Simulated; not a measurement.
# Zr8O16, PBEsol +U: a self-consistent calculation at fixed positions

Program: an electronic-structure code (development build), plane waves with its own PAW datasets. The cell is a crystal's, with a point defect. It was generated, and needn't be a real material.

## Input

Lengths are in Å, energies in eV and positions fractional. Keys for the starting density, mixing and convergence are left out.

```yaml
crystal:
  lattice:
    - [0.0, 5.10002165, 5.10002165]
    - [5.10002165, 0.0, 5.10002165]
    - [5.10002165, 5.10002165, 0.0]
  atoms:
    - { symbol: Zr, position: [0.003867668, 0.003867668, 0.003867668] }
    - { symbol: Zr, position: [0.003867668, 0.003867668, 0.488396995] }
    - { symbol: Zr, position: [0.003867668, 0.488396995, 0.003867668] }
    - { symbol: Zr, position: [0.0, 0.5, 0.5] }
    - { symbol: Zr, position: [0.488396995, 0.003867668, 0.003867668] }
    - { symbol: Zr, position: [0.5, 0.0, 0.5] }
    - { symbol: Zr, position: [0.5, 0.5, 0.0] }
    - { symbol: Zr, position: [0.5, 0.5, 0.5] }
    - { symbol: O, position: [0.125, 0.125, 0.125] }
    - { symbol: O, position: [0.125, 0.125, 0.625] }
    - { symbol: O, position: [0.125, 0.625, 0.125] }
    - { symbol: O, position: [0.125, 0.625, 0.625] }
    - { symbol: O, position: [0.625, 0.125, 0.125] }
    - { symbol: O, position: [0.625, 0.125, 0.625] }
    - { symbol: O, position: [0.625, 0.625, 0.125] }
    - { symbol: O, position: [0.625, 0.625, 0.625] }
    - { symbol: O, position: [0.375, 0.375, 0.375] }
    - { symbol: O, position: [0.375, 0.375, 0.875] }
    - { symbol: O, position: [0.375, 0.875, 0.375] }
    - { symbol: O, position: [0.375, 0.875, 0.875] }
    - { symbol: O, position: [0.875, 0.375, 0.375] }
    - { symbol: O, position: [0.875, 0.375, 0.875] }
    - { symbol: O, position: [0.875, 0.875, 0.375] }
    - { symbol: O, position: [0.875, 0.875, 0.875], spin: 1.0 }
kpoints:
  mp_grid: { grid: [3, 3, 3], shift: [0.0, 0.0, 0.0] }
magnetization:
  spin_polarized: true
scf:
  occupations: { method: fermi_dirac, width: 0.0562 }
hamiltonian:
  pseudopotentials: { kind: paw }
  xc: pbesol
  hubbard:
    projectors: all-electron-ortho-atomic
    sites: [{ species: O, l: p, u_eff: 8.52 }]
basis:
  ecutwfc: 420
total_charge: 1
```

## Result

- Free energy: -42001.4347 eV per cell, -1750.0598 eV per atom (its zero depends on the PAW datasets)
- Energy extrapolated to zero smearing: -42001.4347 eV per cell
- Valence electrons: 191
- k-points at the start of the run: 14 (the crystal's symmetry wasn't imposed)
- Spin: collinear
- Total spin moment of the cell: about 1.0 μB

Electrons near each atom are the smooth valence density's integral over a sphere (radii in Å: Zr 1.40, O 0.95). The spheres may overlap, only waves up to 11 Å⁻¹ are summed, and the values aren't ionic charges. The spin moments are the program's own, from other spheres that don't overlap.

| Atom | Electrons | Spin moment, μB |
|---|---|---|
| Zr 1 | 9.95 | 0.00 |
| Zr 2 | 9.95 | 0.00 |
| Zr 3 | 9.95 | 0.00 |
| Zr 4 | 9.92 | 0.00 |
| Zr 5 | 9.95 | 0.00 |
| Zr 6 | 9.92 | 0.00 |
| Zr 7 | 9.92 | 0.00 |
| Zr 8 | 9.92 | 0.00 |
| O 9 | 5.93 | 0.02 |
| O 10 | 5.87 | 0.00 |
| O 11 | 5.87 | 0.00 |
| O 12 | 5.86 | 0.07 |
| O 13 | 5.86 | 0.07 |
| O 14 | 5.87 | 0.00 |
| O 15 | 5.87 | 0.00 |
| O 16 | 5.88 | 0.00 |
| O 17 | 5.88 | 0.01 |
| O 18 | 5.89 | 0.00 |
| O 19 | 5.89 | 0.00 |
| O 20 | 5.89 | 0.00 |
| O 21 | 5.89 | 0.00 |
| O 22 | 5.89 | 0.00 |
| O 23 | 5.89 | 0.00 |
| O 24 | 5.59 | 0.80 |

Long-wave Fourier components of the smooth valence density, as its integral over the cell times exp(-iG·r), in electrons:

| h k l | d, Å | Re | Im |
|---|---|---|---|
| 0 0 1 | 5.889 | -0.19 | -1.47 |
| 0 1 0 | 5.889 | -0.19 | -1.47 |
| 1 0 0 | 5.889 | -0.19 | -1.47 |
| 1 1 1 | 5.889 | 0.19 | -1.47 |
| 0 1 1 | 5.100 | 0.00 | -1.80 |
| 1 0 1 | 5.100 | 0.00 | -1.93 |
| 1 1 0 | 5.100 | 0.00 | -1.93 |
| 0 1 -1 | 3.606 | -0.33 | 0.00 |
| 1 0 -1 | 3.606 | -0.18 | 0.00 |
| 1 1 2 | 3.606 | 0.18 | 0.00 |
| 1 -1 0 | 3.606 | -0.18 | 0.00 |
| 1 2 1 | 3.606 | 0.18 | 0.00 |
| 2 1 1 | 3.606 | 0.33 | 0.00 |
| 0 1 2 | 3.075 | 0.07 | -0.39 |

This state isn't known to be the ground state.
